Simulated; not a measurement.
# Fe6Ge6Mg, PBE: a self-consistent calculation at fixed positions

Program: an electronic-structure code (development build), plane waves with its own PAW datasets. The cell is disordered. It was generated, and needn't be a real material.

## Input

Lengths are in Å, energies in eV and positions fractional. Keys for the starting density, mixing and convergence are left out.

```yaml
crystal:
  lattice:
    - [6.425802, -0.592716, -0.590651]
    - [-0.239092, 5.589461, 0.975591]
    - [0.683581, 0.231697, 5.179197]
  atoms:
    - { symbol: Fe, position: [0.676757, 0.721537, 0.132372] }
    - { symbol: Fe, position: [0.201444, 0.10717, 0.618614] }
    - { symbol: Fe, position: [0.092184, 0.561028, 0.792011] }
    - { symbol: Fe, position: [0.591511, 0.170807, 0.428463] }
    - { symbol: Fe, position: [0.397496, 0.304314, 0.989031] }
    - { symbol: Fe, position: [0.331698, 0.853903, 0.009229] }
    - { symbol: Ge, position: [0.496075, 0.738775, 0.637207] }
    - { symbol: Ge, position: [0.723988, 0.44524, 0.716253] }
    - { symbol: Mg, position: [0.879487, 0.158446, 0.056884] }
    - { symbol: Ge, position: [0.975889, 0.388175, 0.405359] }
    - { symbol: Ge, position: [0.036207, 0.820134, 0.326202] }
    - { symbol: Ge, position: [0.344619, 0.501212, 0.353001] }
    - { symbol: Ge, position: [0.835307, 0.92673, 0.697302] }
kpoints:
  mp_grid: { grid: [3, 4, 4], shift: [0.0, 0.5, 0.5] }
magnetization:
  spin_polarized: false
scf:
  occupations: { method: fermi_dirac }
  lower_state_search: "off"
hamiltonian:
  pseudopotentials: { kind: paw }
  xc: pbe
basis:
  ecutwfc: 420
```

## Result

- Free energy: -54567.9180 eV per cell, -4197.5322 eV per atom (its zero depends on the PAW datasets)
- Energy extrapolated to zero smearing: -54567.5817 eV per cell
- Valence electrons: 190
- k-points at the start of the run: 24
- Spin: not polarised

Electrons near each atom are the smooth valence density's integral over a sphere (radii in Å: Fe 1.40, Ge 1.40, Mg 1.40). The spheres may overlap, only waves up to 11 Å⁻¹ are summed, and the values aren't ionic charges.

| Atom | Electrons |
|---|---|
| Fe 1 | 15.66 |
| Fe 2 | 15.84 |
| Fe 3 | 15.71 |
| Fe 4 | 15.78 |
| Fe 5 | 15.57 |
| Fe 6 | 15.79 |
| Ge 7 | 13.40 |
| Ge 8 | 13.43 |
| Mg 9 | 9.44 |
| Ge 10 | 13.44 |
| Ge 11 | 13.23 |
| Ge 12 | 13.46 |
| Ge 13 | 13.36 |

Long-wave Fourier components of the smooth valence density, as the integral over the cell of the density times exp(-iG·r), in electrons:

| h k l | d, Å | Re | Im |
|---|---|---|---|
| 1 0 0 | 6.394 | -5.10 | -4.75 |
| 0 1 0 | 5.484 | -6.86 | 5.21 |
| 0 0 1 | 5.103 | -10.7 | 9.03 |
| 1 -1 0 | 4.533 | 2.55 | 1.93 |
| 0 1 1 | 4.218 | 0.81 | 11.6 |
| 1 0 1 | 4.128 | -9.30 | -0.84 |
| 1 1 0 | 3.871 | 0.45 | 2.17 |
| 1 0 -1 | 3.862 | -10.8 | -9.42 |
| 1 -1 -1 | 3.631 | 0.98 | 1.95 |
| 1 1 1 | 3.419 | 11.6 | -9.48 |
| 0 1 -1 | 3.389 | 0.62 | 10.8 |
| 2 0 0 | 3.197 | 0.83 | 4.77 |
| 1 -1 1 | 3.189 | 6.70 | -1.32 |
| 2 -1 0 | 2.975 | -16.9 | 3.70 |

This state isn't known to be the ground state. Spin polarisation was switched off, and a magnetic state may lie much lower.
